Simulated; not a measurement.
# KO2, r2SCAN: a self-consistent calculation at fixed positions

Program: an electronic-structure code (development build), plane waves with its own PAW datasets. The system is an isolated atom, molecule or cluster in a periodic box.

## Input

Lengths are in Å, energies in eV and positions fractional. Keys for the starting density, mixing and convergence are left out.

```yaml
crystal:
  lattice:
    - [13.274112, 0.0, 0.0]
    - [0.0, 13.274112, 0.0]
    - [0.0, 0.0, 13.274112]
  atoms:
    - { symbol: K, position: [0.5, 0.5, 0.5] }
    - { symbol: O, position: [0.5, 0.5, 0.683975428] }
    - { symbol: O, position: [0.5, 0.5, 0.316024572] }
kpoints:
  mp_grid: { grid: [1, 1, 1], shift: [0.0, 0.0, 0.0] }
magnetization:
  spin_polarized: false
scf:
  occupations: { method: fermi_dirac, width: 0.0698 }
  lower_state_search: "off"
hamiltonian:
  pseudopotentials: { kind: paw }
  xc: r2scan
basis:
  ecutwfc: 500
```

## Result

- Free energy: -2669.3039 eV per cell, -889.7680 eV per atom (its zero depends on the PAW datasets)
- Energy extrapolated to zero smearing: -2669.1106 eV per cell
- Valence electrons: 21
- k-points at the start of the run: 1
- Spin: not polarised

Electrons near each atom are the smooth valence density's integral over a sphere (radii in Å: K 1.40, O 0.95). The spheres may overlap, only waves up to 11 Å⁻¹ are summed, and the values aren't ionic charges.

| Atom | Electrons |
|---|---|
| K 1 | 7.85 |
| O 2 | 5.21 |
| O 3 | 5.21 |

Long-wave Fourier components of the smooth valence density, as its integral over the cell times exp(-iG·r), in electrons:

| h k l | d, Å | Re | Im |
|---|---|---|---|
| 0 0 1 | 13.274 | -13.0 | 0.00 |
| 0 1 0 | 13.274 | -20.5 | 0.00 |
| 1 0 0 | 13.274 | -20.5 | 0.00 |
| 0 1 1 | 9.386 | 12.7 | 0.00 |
| 0 1 -1 | 9.386 | 12.7 | 0.00 |
| 1 0 1 | 9.386 | 12.7 | 0.00 |
| 1 0 -1 | 9.386 | 12.7 | 0.00 |
| 1 1 0 | 9.386 | 20.0 | 0.00 |
| 1 -1 0 | 9.386 | 20.0 | 0.00 |
| 1 1 1 | 7.664 | -12.4 | 0.00 |
| 1 1 -1 | 7.664 | -12.4 | 0.00 |
| 1 -1 1 | 7.664 | -12.4 | 0.00 |
| 1 -1 -1 | 7.664 | -12.4 | 0.00 |
| 0 0 2 | 6.637 | -0.58 | 0.00 |

This state isn't known to be the ground state.
